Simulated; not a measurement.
# Sc4As2, a composed functional: a self-consistent calculation at fixed positions

Program: an electronic-structure code (development build), plane waves with its own PAW datasets. The cell is a known structure type with other elements put in, then strained and with its atoms displaced. It was generated, and needn't be a real material.

## Input

Lengths are in Å, energies in eV and positions fractional. Keys for the starting density, mixing and convergence are left out.

```yaml
crystal:
  lattice:
    - [3.933364, -0.025199, -0.057666]
    - [-0.025199, 3.962909, 0.02033]
    - [-0.107006, 0.037724, 7.422481]
  atoms:
    - { symbol: Sc, position: [0.754528, 0.270103, 0.996088] }
    - { symbol: Sc, position: [0.260899, 0.746136, 0.001452] }
    - { symbol: Sc, position: [0.261209, 0.25955, 0.348934] }
    - { symbol: Sc, position: [0.751666, 0.772477, 0.651008] }
    - { symbol: As, position: [0.244362, 0.250077, 0.728937] }
    - { symbol: As, position: [0.741673, 0.749633, 0.281667] }
kpoints:
  mp_grid: { grid: [5, 5, 3], shift: [0.0, 0.0, 0.0] }
magnetization:
  spin_polarized: false
scf:
  occupations: { method: fermi_dirac, width: 0.0356 }
  lower_state_search: "off"
hamiltonian:
  pseudopotentials: { kind: paw }
  xc:
    exchange: { pbe: { weight: 1.0, kappa: 0.934, mu: 0.2457 } }
    correlation: { pbe: { weight: 1.0, beta: 0.0697 } }
basis:
  ecutwfc: 420
```

## Result

- Free energy: -18321.4747 eV per cell, -3053.5791 eV per atom (its zero depends on the PAW datasets)
- Energy extrapolated to zero smearing: -18321.4627 eV per cell
- Valence electrons: 74
- k-points at the start of the run: 38
- Spin: not polarised

Electrons near each atom are the smooth valence density's integral over a sphere (radii in Å: Sc 1.40, As 1.40). The spheres may overlap, only waves up to 11 Å⁻¹ are summed, and the values aren't ionic charges.

| Atom | Electrons |
|---|---|
| Sc 1 | 9.81 |
| Sc 2 | 9.81 |
| Sc 3 | 9.54 |
| Sc 4 | 9.55 |
| As 5 | 14.31 |
| As 6 | 14.30 |

Long-wave Fourier components of the smooth valence density, as its integral over the cell times exp(-iG·r), in electrons:

| h k l | d, Å | Re | Im |
|---|---|---|---|
| 0 0 1 | 7.420 | 3.73 | 0.30 |
| 0 1 0 | 3.962 | -0.58 | 0.00 |
| 1 0 0 | 3.932 | -0.98 | 0.03 |
| 0 0 2 | 3.710 | -11.3 | 1.68 |
| 1 0 -1 | 3.517 | -9.90 | -2.19 |
| 0 1 1 | 3.510 | 9.08 | 0.55 |
| 0 1 -1 | 3.481 | -11.8 | -1.83 |
| 1 0 1 | 3.433 | 9.86 | 0.72 |
| 1 -1 0 | 2.809 | 19.4 | 1.52 |
| 1 1 0 | 2.774 | -19.2 | -0.36 |
| 1 0 -2 | 2.738 | -4.27 | 1.12 |
| 0 1 2 | 2.722 | 3.98 | -0.65 |
| 0 1 -2 | 2.695 | -5.91 | 1.60 |
| 1 0 2 | 2.660 | 4.14 | -0.27 |

This state isn't known to be the ground state.
